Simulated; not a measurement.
# Rh6As4Yb, r2SCAN: a self-consistent calculation at fixed positions

Program: an electronic-structure code (development build), plane waves with its own PAW datasets. The cell is strained, with displaced atoms. It was generated, and needn't be a real material.

## Input

Lengths are in Å, energies in eV and positions fractional. Keys for the starting density, mixing and convergence are left out.

```yaml
crystal:
  lattice:
    - [7.106986, -0.058903, -0.03959]
    - [-3.604504, 6.19341, 0.084595]
    - [-0.020624, 0.038981, 3.777644]
  atoms:
    - { symbol: Rh, position: [0.194373, 0.811556, 0.496396] }
    - { symbol: Rh, position: [0.5943, 0.805704, 0.514347] }
    - { symbol: Rh, position: [0.206633, 0.392609, 0.494088] }
    - { symbol: As, position: [0.818008, 0.203794, 0.48848] }
    - { symbol: As, position: [0.380697, 0.188222, 0.494098] }
    - { symbol: As, position: [0.812372, 0.62924, 0.514696] }
    - { symbol: As, position: [0.351165, 0.674632, 0.005244] }
    - { symbol: Yb, position: [0.000784, 0.994711, 0.990587] }
    - { symbol: Rh, position: [0.534441, 0.463387, 0.980589] }
    - { symbol: Rh, position: [0.936278, 0.471638, 0.994056] }
    - { symbol: Rh, position: [0.532698, 0.059445, 0.984911] }
kpoints:
  mp_grid: { grid: [3, 3, 5], shift: [0.0, 0.5, 0.5] }
magnetization:
  spin_polarized: false
scf:
  occupations: { method: fermi_dirac }
  lower_state_search: standard
hamiltonian:
  pseudopotentials: { kind: paw }
  xc: r2scan
basis:
  ecutwfc: 500
```

## Result

- Free energy: -71763.4435 eV per cell, -6523.9494 eV per atom (its zero depends on the PAW datasets)
- Energy extrapolated to zero smearing: -71763.3102 eV per cell
- Valence electrons: 186
- k-points at the start of the run: 23
- Spin: not polarised

Electrons near each atom are the smooth valence density's integral over a sphere (radii in Å: Rh 1.40, As 1.40, Yb 1.40). The spheres may overlap, only waves up to 11 Å⁻¹ are summed, and the values aren't ionic charges.

| Atom | Electrons |
|---|---|
| Rh 1 | 16.64 |
| Rh 2 | 16.67 |
| Rh 3 | 16.61 |
| As 4 | 14.55 |
| As 5 | 14.66 |
| As 6 | 14.61 |
| As 7 | 14.80 |
| Yb 8 | 22.12 |
| Rh 9 | 16.54 |
| Rh 10 | 16.49 |
| Rh 11 | 16.56 |

Long-wave Fourier components of the smooth valence density, as its integral over the cell times exp(-iG·r), in electrons:

| h k l | d, Å | Re | Im |
|---|---|---|---|
| 1 -1 0 | 6.200 | -2.01 | 1.24 |
| 0 1 0 | 6.162 | -1.33 | 4.22 |
| 1 0 0 | 6.113 | -4.46 | -3.53 |
| 0 0 1 | 3.777 | -4.46 | 4.12 |
| 1 -2 0 | 3.582 | 2.84 | -1.28 |
| 2 -1 0 | 3.553 | 4.87 | -6.22 |
| 1 1 0 | 3.532 | 3.70 | -2.47 |
| 1 -1 -1 | 3.254 | -0.08 | -3.98 |
| 0 1 1 | 3.250 | -0.26 | -0.80 |
| 1 0 1 | 3.215 | -1.72 | 2.36 |
| 1 0 -1 | 3.212 | 3.59 | 5.39 |
| 1 -1 1 | 3.197 | 2.86 | 0.18 |
| 0 1 -1 | 3.191 | 3.23 | -0.65 |
| 2 -2 0 | 3.100 | 8.28 | -10.1 |

This state isn't known to be the ground state.
